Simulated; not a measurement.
# Cl2Yb2O2, a composed functional: a self-consistent calculation at fixed positions

Program: an electronic-structure code (development build), plane waves with its own PAW datasets. The cell is a known structure type with other elements put in, then strained and with its atoms displaced. It was generated, and needn't be a real material.

## Input

Lengths are in Å, energies in eV and positions fractional. Keys for the starting density, mixing and convergence are left out.

```yaml
crystal:
  lattice:
    - [3.91312, -0.090171, -0.002559]
    - [-0.090171, 4.001437, -0.003222]
    - [-0.004291, -0.005404, 6.461933]
  atoms:
    - { symbol: Cl, position: [0.249741, 0.250605, 0.618534] }
    - { symbol: Cl, position: [0.739706, 0.741233, 0.365334] }
    - { symbol: Yb, position: [0.251773, 0.233303, 0.162025] }
    - { symbol: Yb, position: [0.760447, 0.746714, 0.824484] }
    - { symbol: O, position: [0.237144, 0.749077, 0.999454] }
    - { symbol: O, position: [0.754326, 0.258027, 0.998689] }
kpoints:
  mp_grid: { grid: [3, 3, 2], shift: [0, 0, 0] }
magnetization:
  spin_polarized: false
scf:
  occupations: { method: fermi_dirac, width: 0.0136 }
hamiltonian:
  pseudopotentials: { kind: paw }
  xc:
    exchange: pbe
    correlation: pbe
    exx: { coeff: 0.41, omega: 0.288 }
basis:
  ecutwfc: 420
```

## Result

The hybrid ran on the mesh above. Its free energy and density were then corrected to a 5×5×3 mesh, by adding the change that a PBE run showed between the two meshes.

- Free energy: -30889.2770 eV per cell, -5148.2128 eV per atom (its zero depends on the PAW datasets)
- Valence electrons: 74
- k-points at the start of the run: 10
- Spin: not polarised

Electrons near each atom are the smooth valence density's integral over a sphere (radii in Å: Cl 1.28, Yb 1.40, O 0.95). The spheres may overlap, only waves up to 11 Å⁻¹ are summed, and the values aren't ionic charges.

| Atom | Electrons |
|---|---|
| Cl 1 | 6.29 |
| Cl 2 | 6.30 |
| Yb 3 | 21.96 |
| Yb 4 | 21.92 |
| O 5 | 5.76 |
| O 6 | 5.76 |

Long-wave Fourier components of the smooth valence density, as its integral over the cell times exp(-iG·r), in electrons:

| h k l | d, Å | Re | Im |
|---|---|---|---|
| 0 0 1 | 6.462 | 24.0 | 0.52 |
| 0 1 0 | 3.998 | 1.00 | 0.12 |
| 1 0 0 | 3.910 | 1.27 | -0.01 |
| 0 1 -1 | 3.403 | 25.0 | 0.78 |
| 0 1 1 | 3.397 | -23.6 | -2.64 |
| 1 0 -1 | 3.347 | 25.4 | -2.36 |
| 1 0 1 | 3.343 | -23.2 | 0.41 |
| 0 0 2 | 3.231 | -8.19 | -1.39 |
| 1 -1 0 | 2.861 | 29.3 | -3.59 |
| 1 1 0 | 2.734 | -28.2 | -1.07 |
| 1 -1 1 | 2.617 | 1.95 | -1.52 |
| 1 -1 -1 | 2.616 | 2.58 | -2.36 |
| 1 1 -1 | 2.520 | -0.51 | 0.26 |
| 1 1 1 | 2.516 | -4.46 | -0.62 |

This state isn't known to be the ground state.
